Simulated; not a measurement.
# Rb, r2SCAN: a self-consistent calculation at fixed positions

Program: an electronic-structure code (development build), plane waves with its own PAW datasets. The system is an isolated atom, molecule or cluster in a periodic box.

## Input

Lengths are in Å, energies in eV and positions fractional. Keys for the starting density, mixing and convergence are left out.

```yaml
crystal:
  lattice:
    - [9.661446, 0.0, 0.0]
    - [0.0, 9.08021, 0.0]
    - [0.0, 0.0, 10.167166]
  atoms:
    - { symbol: Rb, position: [0.773231, 0.70707, 0.409698] }
kpoints:
  mp_grid: { grid: [1, 1, 1], shift: [0.0, 0.0, 0.0] }
magnetization:
  spin_polarized: false
scf:
  occupations: { method: gaussian, width: 0.0133 }
  lower_state_search: "off"
hamiltonian:
  pseudopotentials: { kind: paw }
  xc: r2scan
basis:
  ecutwfc: 500
```

## Result

- Free energy: -3277.1851 eV per cell, -3277.1851 eV per atom (its zero depends on the PAW datasets)
- Energy extrapolated to zero smearing: -3277.1813 eV per cell
- Valence electrons: 9
- k-points at the start of the run: 1
- Spin: not polarised

Electrons near each atom are the smooth valence density's integral over a sphere (radii in Å: Rb 1.40). The spheres may overlap, only waves up to 11 Å⁻¹ are summed, and the values aren't ionic charges.

| Atom | Electrons |
|---|---|
| Rb 1 | 7.42 |

Long-wave Fourier components of the smooth valence density, as its integral over the cell times exp(-iG·r), in electrons:

| h k l | d, Å | Re | Im |
|---|---|---|---|
| 0 0 1 | 10.167 | -6.78 | -4.32 |
| 1 0 0 | 9.661 | 1.15 | 7.85 |
| 0 1 0 | 9.080 | -2.08 | 7.51 |
| 1 0 1 | 7.004 | 2.99 | -6.66 |
| 1 0 -1 | 7.004 | -4.78 | -5.52 |
| 0 1 1 | 6.772 | 5.35 | -4.83 |
| 0 1 -1 | 6.772 | -2.11 | -6.89 |
| 1 1 0 | 6.617 | -7.09 | -0.88 |
| 1 -1 0 | 6.617 | 6.53 | -2.88 |
| 1 1 1 | 5.546 | 5.14 | 4.26 |
| 1 1 -1 | 5.546 | 6.03 | -2.87 |
| 1 -1 1 | 5.546 | -6.60 | -1.01 |
| 1 -1 -1 | 5.546 | -3.70 | 5.56 |
| 0 0 2 | 5.084 | 2.72 | 5.85 |

This state isn't known to be the ground state.
